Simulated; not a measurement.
# Mn2Br6Rb2, PBEsol +U: a self-consistent calculation at fixed positions

Program: an electronic-structure code (development build), plane waves with its own PAW datasets. The cell is a known structure type with other elements put in, at an estimated volume. It was generated, and needn't be a real material.

## Input

Lengths are in Å, energies in eV and positions fractional. Keys for the starting density, mixing and convergence are left out.

```yaml
crystal:
  lattice:
    - [5.37692591, 0.0, 0.0]
    - [0.0, 5.37692591, 0.0]
    - [0.0, 0.0, 10.75385181]
  atoms:
    - { symbol: Mn, position: [0.0, 0.0, 0.0], spin: 5.0 }
    - { symbol: Mn, position: [0.0, 0.0, 0.5], spin: -5.0 }
    - { symbol: Br, position: [0.5, 0.0, 0.0] }
    - { symbol: Br, position: [0.5, 0.0, 0.5] }
    - { symbol: Br, position: [0.0, 0.5, 0.0] }
    - { symbol: Br, position: [0.0, 0.5, 0.5] }
    - { symbol: Br, position: [0.0, 0.0, 0.25] }
    - { symbol: Br, position: [0.0, 0.0, 0.75] }
    - { symbol: Rb, position: [0.5, 0.5, 0.25] }
    - { symbol: Rb, position: [0.5, 0.5, 0.75] }
kpoints:
  mp_grid: { grid: [4, 4, 2], shift: [0.5, 0.5, 0.5] }
magnetization:
  spin_polarized: true
scf:
  occupations: { method: gaussian, width: 0.0435 }
hamiltonian:
  pseudopotentials: { kind: paw }
  xc: pbesol
  hubbard:
    projectors: all-electron-ortho-atomic
    sites: [{ species: Mn, l: d, u_eff: 3.05 }]
basis:
  ecutwfc: 420
```

## Result

- Free energy: -30600.3758 eV per cell, -3060.0376 eV per atom (its zero depends on the PAW datasets)
- Energy extrapolated to zero smearing: -30600.3758 eV per cell
- Valence electrons: 90
- k-points at the start of the run: 3
- Spin: collinear
- Total spin moment of the cell: about 0.0 μB

Electrons near each atom are the smooth valence density's integral over a sphere (radii in Å: Mn 1.40, Br 1.40, Rb 1.40). The spheres may overlap, only waves up to 11 Å⁻¹ are summed, and the values aren't ionic charges. The spin moments are the program's own, from other spheres that don't overlap.

| Atom | Electrons | Spin moment, μB |
|---|---|---|
| Mn 1 | 13.76 | 4.52 |
| Mn 2 | 13.76 | -4.52 |
| Br 3 | 6.11 | 0.03 |
| Br 4 | 6.11 | -0.03 |
| Br 5 | 6.11 | 0.03 |
| Br 6 | 6.11 | -0.03 |
| Br 7 | 6.11 | 0.00 |
| Br 8 | 6.11 | 0.00 |
| Rb 9 | 7.43 | 0.00 |
| Rb 10 | 7.43 | 0.00 |

Long-wave Fourier components of the smooth valence density, as its integral over the cell times exp(-iG·r), in electrons:

| h k l | d, Å | Re | Im |
|---|---|---|---|
| 0 1 0 | 5.377 | 23.1 | 0.00 |
| 1 0 0 | 5.377 | 23.1 | 0.00 |
| 0 0 2 | 5.377 | 23.1 | 0.00 |
| 1 1 0 | 3.802 | 25.4 | 0.00 |
| 1 -1 0 | 3.802 | 25.4 | 0.00 |
| 0 1 2 | 3.802 | 25.4 | 0.00 |
| 0 1 -2 | 3.802 | 25.4 | 0.00 |
| 1 0 2 | 3.802 | 25.4 | 0.00 |
| 1 0 -2 | 3.802 | 25.4 | 0.00 |
| 1 1 2 | 3.104 | -6.11 | 0.00 |
| 1 1 -2 | 3.104 | -6.11 | 0.00 |
| 1 -1 2 | 3.104 | -6.11 | 0.00 |
| 1 -1 -2 | 3.104 | -6.11 | 0.00 |
| 0 2 0 | 2.688 | 39.9 | 0.00 |

This state isn't known to be the ground state.
